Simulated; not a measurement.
# Ni2CaP2, r2SCAN: a self-consistent calculation at fixed positions

Program: an electronic-structure code (development build), plane waves with its own PAW datasets. The cell is a known structure type with other elements put in, then strained and with its atoms displaced. It was generated, and needn't be a real material.

## Input

Lengths are in Å, energies in eV and positions fractional. Keys for the starting density, mixing and convergence are left out.

```yaml
crystal:
  lattice:
    - [-0.016469, 3.847655, -0.001344]
    - [3.886721, -0.016469, -0.00089]
    - [1.936202, 1.917219, -4.747445]
  atoms:
    - { symbol: Ni, position: [0.798218, 0.279996, 0.443528] }
    - { symbol: Ni, position: [0.229535, 0.754509, 0.471714] }
    - { symbol: Ca, position: [0.958948, 0.952413, 0.022819] }
    - { symbol: P, position: [0.324664, 0.362042, 0.246225] }
    - { symbol: P, position: [0.596326, 0.584918, 0.76715] }
kpoints:
  mp_grid: { grid: [5, 5, 4], shift: [0.0, 0.5, 0.5] }
magnetization:
  spin_polarized: false
scf:
  occupations: { method: fermi_dirac, width: 0.0184 }
  lower_state_search: "off"
hamiltonian:
  pseudopotentials: { kind: paw }
  xc: r2scan
basis:
  ecutwfc: 500
```

## Result

- Free energy: -15034.0465 eV per cell, -3006.8093 eV per atom (its zero depends on the PAW datasets)
- Energy extrapolated to zero smearing: -15034.0446 eV per cell
- Valence electrons: 56
- k-points at the start of the run: 50
- Spin: not polarised

Electrons near each atom are the smooth valence density's integral over a sphere (radii in Å: Ni 1.38, Ca 1.40, P 1.39). The spheres may overlap, only waves up to 11 Å⁻¹ are summed, and the values aren't ionic charges.

| Atom | Electrons |
|---|---|
| Ni 1 | 18.35 |
| Ni 2 | 18.14 |
| Ca 3 | 8.64 |
| P 4 | 5.69 |
| P 5 | 4.82 |

Long-wave Fourier components of the smooth valence density, as the integral over the cell of the density times exp(-iG·r), in electrons:

| h k l | d, Å | Re | Im |
|---|---|---|---|
| 0 0 1 | 4.746 | -22.7 | -9.52 |
| 0 1 1 | 3.597 | 2.76 | 0.54 |
| 0 1 0 | 3.596 | 0.12 | 1.56 |
| 1 0 1 | 3.567 | -1.09 | -0.75 |
| 1 0 0 | 3.565 | 9.47 | 0.31 |
| 1 -1 0 | 2.746 | -17.9 | -0.49 |
| 1 1 1 | 2.723 | -18.1 | 1.35 |
| 0 1 2 | 2.454 | 8.18 | 1.14 |
| 0 1 -1 | 2.453 | 9.19 | 0.72 |
| 1 0 2 | 2.445 | 6.55 | 0.47 |
| 1 0 -1 | 2.443 | -1.31 | 4.82 |
| 1 -1 1 | 2.377 | 27.7 | 5.97 |
| 1 -1 -1 | 2.377 | 26.9 | -5.28 |
| 0 0 2 | 2.373 | 22.6 | 10.9 |

This state isn't known to be the ground state. Spin polarisation was switched off, and a magnetic state may lie much lower.
